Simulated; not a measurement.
# PrCl6LiRb2, PBE +U: a self-consistent calculation at fixed positions

Program: an electronic-structure code (development build), plane waves with its own PAW datasets. The cell is a known structure type with other elements put in, at an estimated volume. It was generated, and needn't be a real material.

## Input

Lengths are in Å, energies in eV and positions fractional. Keys for the starting density, mixing and convergence are left out.

```yaml
crystal:
  lattice:
    - [0.0, 5.27837108, 5.27837108]
    - [5.27837108, 0.0, 5.27837108]
    - [5.27837108, 5.27837108, 0.0]
  atoms:
    - { symbol: Pr, position: [0.0, 0.0, 0.0] }
    - { symbol: Cl, position: [0.74954, 0.25046, 0.25046] }
    - { symbol: Cl, position: [0.25046, 0.74954, 0.25046] }
    - { symbol: Cl, position: [0.25046, 0.74954, 0.74954] }
    - { symbol: Cl, position: [0.74954, 0.25046, 0.74954] }
    - { symbol: Cl, position: [0.25046, 0.25046, 0.74954] }
    - { symbol: Cl, position: [0.74954, 0.74954, 0.25046] }
    - { symbol: Li, position: [0.5, 0.5, 0.5] }
    - { symbol: Rb, position: [0.25, 0.25, 0.25] }
    - { symbol: Rb, position: [0.75, 0.75, 0.75] }
kpoints:
  mp_grid: { grid: [3, 3, 3], shift: [0.0, 0.0, 0.0] }
magnetization:
  spin_polarized: true
scf:
  occupations: { method: fermi_dirac }
hamiltonian:
  pseudopotentials: { kind: paw }
  xc: pbe
  hubbard:
    projectors: all-electron-ortho-atomic
    sites: [{ species: Pr, l: f, u: 3.91, j: 0.8 }]
basis:
  ecutwfc: 420
```

## Result

- Free energy: -20171.5534 eV per cell, -2017.1553 eV per atom (its zero depends on the PAW datasets)
- Energy extrapolated to zero smearing: -20171.5534 eV per cell
- Valence electrons: 76
- k-points at the start of the run: 14 (the crystal's symmetry wasn't imposed)
- Spin: collinear
- Total spin moment of the cell: about 2.0 μB

Electrons near each atom are the smooth valence density's integral over a sphere (radii in Å: Pr 1.40, Cl 1.28, Li 1.40, Rb 1.40). The spheres may overlap, only waves up to 11 Å⁻¹ are summed, and the values aren't ionic charges. The spin moments are the program's own, from other spheres that don't overlap.

| Atom | Electrons | Spin moment, μB |
|---|---|---|
| Pr 1 | 10.47 | 1.95 |
| Cl 2 | 6.26 | -0.01 |
| Cl 3 | 6.26 | -0.01 |
| Cl 4 | 6.26 | -0.01 |
| Cl 5 | 6.26 | -0.01 |
| Cl 6 | 6.26 | -0.01 |
| Cl 7 | 6.26 | -0.01 |
| Li 8 | 2.50 | 0.00 |
| Rb 9 | 7.42 | 0.00 |
| Rb 10 | 7.42 | 0.00 |

Eigenvalues of the Hubbard occupation matrices (spin up; spin down):

- Pr 1 4f: 0.01 0.01 0.01 0.04 0.04 1.00 1.00; 0.00 0.01 0.01 0.01 0.02 0.03 0.03

Long-wave Fourier components of the smooth valence density, as its integral over the cell times exp(-iG·r), in electrons:

| h k l | d, Å | Re | Im |
|---|---|---|---|
| 0 0 1 | 6.095 | 7.57 | 0.00 |
| 0 1 0 | 6.095 | 7.57 | 0.00 |
| 1 0 0 | 6.095 | 7.57 | 0.00 |
| 1 1 1 | 6.095 | 7.57 | 0.00 |
| 0 1 1 | 5.278 | 9.87 | 0.00 |
| 1 0 1 | 5.278 | 9.87 | 0.00 |
| 1 1 0 | 5.278 | 9.87 | 0.00 |
| 0 1 -1 | 3.732 | 10.5 | 0.00 |
| 1 0 -1 | 3.732 | 10.5 | 0.00 |
| 1 1 2 | 3.732 | 10.5 | 0.00 |
| 1 -1 0 | 3.732 | 10.5 | 0.00 |
| 1 2 1 | 3.732 | 10.5 | 0.00 |
| 2 1 1 | 3.732 | 10.5 | 0.00 |
| 0 1 2 | 3.183 | 4.24 | 0.00 |

This state isn't known to be the ground state. An open f shell has many self-consistent states, and a run often ends in a higher one.
